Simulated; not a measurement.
# Hf, PBE: a self-consistent calculation at fixed positions

Program: an electronic-structure code (development build), plane waves with its own PAW datasets. The cell matches entry 1522789 of the Crystallography Open Database, at 0.976 times its volume per atom.

## Input

Lengths are in Å, energies in eV and positions fractional. Keys for the starting density, mixing and convergence are left out.

```yaml
crystal:
  lattice:
    - [-1.790124, 1.790124, 1.790124]
    - [1.790124, -1.790124, 1.790124]
    - [1.790124, 1.790124, -1.790124]
  atoms:
    - { symbol: Hf, position: [0.0, 0.0, 0.0] }
kpoints:
  mp_grid: { grid: [7, 7, 7], shift: [0.5, 0.5, 0.5] }
magnetization:
  spin_polarized: false
scf:
  occupations: { method: fermi_dirac }
  lower_state_search: "off"
hamiltonian:
  pseudopotentials: { kind: paw }
  xc: pbe
basis:
  ecutwfc: 420
```

## Result

- Free energy: -15721.2147 eV per cell, -15721.2147 eV per atom (its zero depends on the PAW datasets)
- Energy extrapolated to zero smearing: -15721.1780 eV per cell
- Valence electrons: 26
- k-points at the start of the run: 20
- Spin: not polarised

Electrons near each atom are the smooth valence density's integral over a sphere (radii in Å: Hf 1.40). The spheres may overlap, only waves up to 11 Å⁻¹ are summed, and the values aren't ionic charges.

| Atom | Electrons |
|---|---|
| Hf 1 | 23.97 |

Long-wave Fourier components of the smooth valence density, as its integral over the cell times exp(-iG·r), in electrons:

| h k l | d, Å | Re | Im |
|---|---|---|---|
| 1 0 0 | 2.532 | 15.3 | 0.00 |
| 0 0 1 | 2.532 | 15.3 | 0.00 |
| 0 1 0 | 2.532 | 15.3 | 0.00 |
| 0 1 -1 | 2.532 | 15.3 | 0.00 |
| 1 0 -1 | 2.532 | 15.3 | 0.00 |
| 1 -1 0 | 2.532 | 15.3 | 0.00 |
| 1 1 -1 | 1.790 | 10.6 | 0.00 |
| 1 -1 1 | 1.790 | 10.6 | 0.00 |
| 1 -1 -1 | 1.790 | 10.6 | 0.00 |
| 1 1 0 | 1.462 | 7.44 | 0.00 |
| 0 1 1 | 1.462 | 7.44 | 0.00 |
| 0 1 -2 | 1.462 | 7.44 | 0.00 |
| 0 2 -1 | 1.462 | 7.44 | 0.00 |
| 1 0 1 | 1.462 | 7.44 | 0.00 |

This state isn't known to be the ground state.
